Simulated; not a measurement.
# Br6Ti2Rb2, a composed functional: a self-consistent calculation at fixed positions

Program: an electronic-structure code (development build), plane waves with its own PAW datasets. The cell is a known structure type with other elements put in, then strained and with its atoms displaced. It was generated, and needn't be a real material.

## Input

Lengths are in Å, energies in eV and positions fractional. Keys for the starting density, mixing and convergence are left out.

```yaml
crystal:
  lattice:
    - [3.822485, 6.561679, -0.001508]
    - [-3.858067, 6.582222, 0.041084]
    - [-0.035365, 0.018972, 6.307375]
  atoms:
    - { symbol: Br, position: [0.159907, 0.161809, 0.182989] }
    - { symbol: Br, position: [0.841373, 0.308937, 0.789206] }
    - { symbol: Br, position: [0.707465, 0.172742, 0.207466] }
    - { symbol: Br, position: [0.809709, 0.874409, 0.759084] }
    - { symbol: Br, position: [0.148751, 0.69388, 0.256785] }
    - { symbol: Br, position: [0.330282, 0.836925, 0.737939] }
    - { symbol: Ti, position: [0.043004, 0.98107, 0.976903] }
    - { symbol: Ti, position: [0.989806, 0.004552, 0.53933] }
    - { symbol: Rb, position: [0.325763, 0.330791, 0.768369] }
    - { symbol: Rb, position: [0.713113, 0.648474, 0.250184] }
kpoints:
  mp_grid: { grid: [3, 3, 3], shift: [0.5, 0.0, 0.0] }
magnetization:
  spin_polarized: false
scf:
  occupations: { method: fermi_dirac }
  lower_state_search: "off"
hamiltonian:
  pseudopotentials: { kind: paw }
  xc: { exchange: { rpbe: 0.8, pbe: 0.2 }, correlation: pbe }
basis:
  ecutwfc: 420
```

## Result

- Free energy: -28293.1004 eV per cell, -2829.3100 eV per atom (its zero depends on the PAW datasets)
- Energy extrapolated to zero smearing: -28292.9434 eV per cell
- Valence electrons: 84
- k-points at the start of the run: 14
- Spin: not polarised

Electrons near each atom are the smooth valence density's integral over a sphere (radii in Å: Br 1.40, Ti 1.40, Rb 1.40). The spheres may overlap, only waves up to 11 Å⁻¹ are summed, and the values aren't ionic charges.

| Atom | Electrons |
|---|---|
| Br 1 | 6.22 |
| Br 2 | 6.22 |
| Br 3 | 6.15 |
| Br 4 | 6.20 |
| Br 5 | 6.16 |
| Br 6 | 6.22 |
| Ti 7 | 11.18 |
| Ti 8 | 10.88 |
| Rb 9 | 7.44 |
| Rb 10 | 7.44 |

Long-wave Fourier components of the smooth valence density, as its integral over the cell times exp(-iG·r), in electrons:

| h k l | d, Å | Re | Im |
|---|---|---|---|
| 0 1 0 | 6.646 | 22.1 | -0.59 |
| 1 0 0 | 6.616 | 23.3 | -0.25 |
| 1 1 0 | 6.572 | 21.2 | -1.52 |
| 0 0 1 | 6.307 | 6.03 | 4.50 |
| 0 1 1 | 4.604 | 4.64 | 2.23 |
| 1 0 -1 | 4.580 | -3.12 | -2.72 |
| 1 1 1 | 4.564 | -2.66 | 0.73 |
| 1 0 1 | 4.550 | 5.30 | -2.13 |
| 0 1 -1 | 4.546 | -2.42 | -9.28 |
| 1 1 -1 | 4.537 | 2.73 | -5.93 |
| 1 -1 0 | 3.840 | 18.6 | -2.42 |
| 1 2 0 | 3.814 | 19.9 | -0.61 |
| 2 1 0 | 3.797 | 18.8 | -2.62 |
| 0 2 0 | 3.323 | 1.60 | 1.57 |

This state isn't known to be the ground state.
